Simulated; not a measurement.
# Se4TiZr, PBE: a self-consistent calculation at fixed positions

Program: an electronic-structure code (development build), plane waves with its own PAW datasets. The cell is strained, with displaced atoms. It was generated, and needn't be a real material.

## Input

Lengths are in Å, energies in eV and positions fractional. Keys for the starting density, mixing and convergence are left out.

```yaml
crystal:
  lattice:
    - [5.855697, 0.051194, -0.050373]
    - [0.030792, 3.738447, 0.035169]
    - [-0.051198, 0.05943, 6.230251]
  atoms:
    - { symbol: Se, position: [0.254948, 0.043913, 0.319519] }
    - { symbol: Se, position: [0.720084, 0.951151, 0.614469] }
    - { symbol: Ti, position: [0.004893, 0.988167, 0.014432] }
    - { symbol: Se, position: [0.310172, 0.488588, 0.83224] }
    - { symbol: Se, position: [0.762737, 0.610797, 0.150323] }
    - { symbol: Zr, position: [0.060101, 0.52076, 0.530804] }
kpoints:
  mp_grid: { grid: [3, 5, 3], shift: [0.0, 0.5, 0.0] }
magnetization:
  spin_polarized: false
scf:
  occupations: { method: fermi_dirac }
  lower_state_search: "off"
hamiltonian:
  pseudopotentials: { kind: paw }
  xc: pbe
basis:
  ecutwfc: 420
```

## Result

- Free energy: -28565.2154 eV per cell, -4760.8692 eV per atom (its zero depends on the PAW datasets)
- Energy extrapolated to zero smearing: -28565.2056 eV per cell
- Valence electrons: 88
- k-points at the start of the run: 23
- Spin: not polarised

Electrons near each atom are the smooth valence density's integral over a sphere (radii in Å: Se 1.40, Ti 1.40, Zr 1.40). The spheres may overlap, only waves up to 11 Å⁻¹ are summed, and the values aren't ionic charges.

| Atom | Electrons |
|---|---|
| Se 1 | 15.28 |
| Se 2 | 14.98 |
| Ti 3 | 11.00 |
| Se 4 | 15.12 |
| Se 5 | 15.16 |
| Zr 6 | 10.24 |

Long-wave Fourier components of the smooth valence density, as its integral over the cell times exp(-iG·r), in electrons:

| h k l | d, Å | Re | Im |
|---|---|---|---|
| 0 0 1 | 6.229 | -0.73 | -1.73 |
| 1 0 0 | 5.854 | 11.9 | -3.10 |
| 1 0 -1 | 4.303 | 0.46 | 5.81 |
| 1 0 1 | 4.230 | 3.15 | -5.48 |
| 0 1 0 | 3.737 | 3.00 | 9.01 |
| 0 1 1 | 3.232 | -8.35 | -5.14 |
| 0 1 -1 | 3.178 | -11.1 | 9.89 |
| 1 1 0 | 3.175 | -11.2 | 5.42 |
| 1 -1 0 | 3.126 | 16.9 | 1.83 |
| 0 0 2 | 3.114 | -1.95 | -7.25 |
| 2 0 0 | 2.927 | -27.9 | 1.44 |
| 1 1 1 | 2.837 | -16.6 | 2.24 |
| 1 -1 -1 | 2.822 | 47.3 | -1.78 |
| 1 1 -1 | 2.821 | 44.0 | -11.1 |

This state isn't known to be the ground state.
